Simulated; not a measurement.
# Pt4In4, PBE: a self-consistent calculation at fixed positions

Program: an electronic-structure code (development build), plane waves with its own PAW datasets. The cell is a known structure type with other elements put in, at an estimated volume. It was generated, and needn't be a real material.

## Input

Lengths are in Å, energies in eV and positions fractional. Keys for the starting density, mixing and convergence are left out.

```yaml
crystal:
  lattice:
    - [6.641754, 0.0, 0.0]
    - [0.0, 6.253373, 0.0]
    - [0.0, 0.0, 4.037636]
  atoms:
    - { symbol: Pt, position: [0.195, 0.01, 0.25] }
    - { symbol: Pt, position: [0.805, 0.99, 0.75] }
    - { symbol: Pt, position: [0.695, 0.49, 0.75] }
    - { symbol: Pt, position: [0.305, 0.51, 0.25] }
    - { symbol: In, position: [0.59, 0.195, 0.25] }
    - { symbol: In, position: [0.41, 0.805, 0.75] }
    - { symbol: In, position: [0.09, 0.305, 0.75] }
    - { symbol: In, position: [0.91, 0.695, 0.25] }
kpoints:
  mp_grid: { grid: [3, 3, 5], shift: [0.0, 0.5, 0.0] }
magnetization:
  spin_polarized: false
scf:
  occupations: { method: fermi_dirac, width: 0.0132 }
  lower_state_search: "off"
hamiltonian:
  pseudopotentials: { kind: paw }
  xc: pbe
basis:
  ecutwfc: 420
```

## Result

- Free energy: -72486.5742 eV per cell, -9060.8218 eV per atom (its zero depends on the PAW datasets)
- Energy extrapolated to zero smearing: -72486.5734 eV per cell
- Valence electrons: 124
- k-points at the start of the run: 12
- Spin: not polarised

Electrons near each atom are the smooth valence density's integral over a sphere (radii in Å: Pt 1.40, In 1.40). The spheres may overlap, only waves up to 11 Å⁻¹ are summed, and the values aren't ionic charges.

| Atom | Electrons |
|---|---|
| Pt 1 | 16.90 |
| Pt 2 | 16.90 |
| Pt 3 | 16.90 |
| Pt 4 | 16.90 |
| In 5 | 11.50 |
| In 6 | 11.50 |
| In 7 | 11.50 |
| In 8 | 11.50 |

Long-wave Fourier components of the smooth valence density, as the integral over the cell of the density times exp(-iG·r), in electrons:

| h k l | d, Å | Re | Im |
|---|---|---|---|
| 1 1 0 | 4.553 | 8.00 | 0.00 |
| 1 -1 0 | 4.553 | 8.00 | 0.00 |
| 1 0 1 | 3.450 | -27.9 | 0.00 |
| 1 0 -1 | 3.450 | 27.9 | 0.00 |
| 2 0 0 | 3.321 | -22.7 | 0.00 |
| 0 2 0 | 3.127 | 20.8 | 0.00 |
| 1 1 1 | 3.021 | 23.1 | 0.00 |
| 1 1 -1 | 3.021 | -23.1 | 0.00 |
| 1 -1 1 | 3.021 | -23.1 | 0.00 |
| 1 -1 -1 | 3.021 | 23.1 | 0.00 |
| 2 1 0 | 2.933 | -26.8 | 0.00 |
| 2 -1 0 | 2.933 | 26.8 | 0.00 |
| 1 2 0 | 2.829 | 4.98 | 0.00 |
| 1 -2 0 | 2.829 | -4.98 | 0.00 |

This state isn't known to be the ground state.
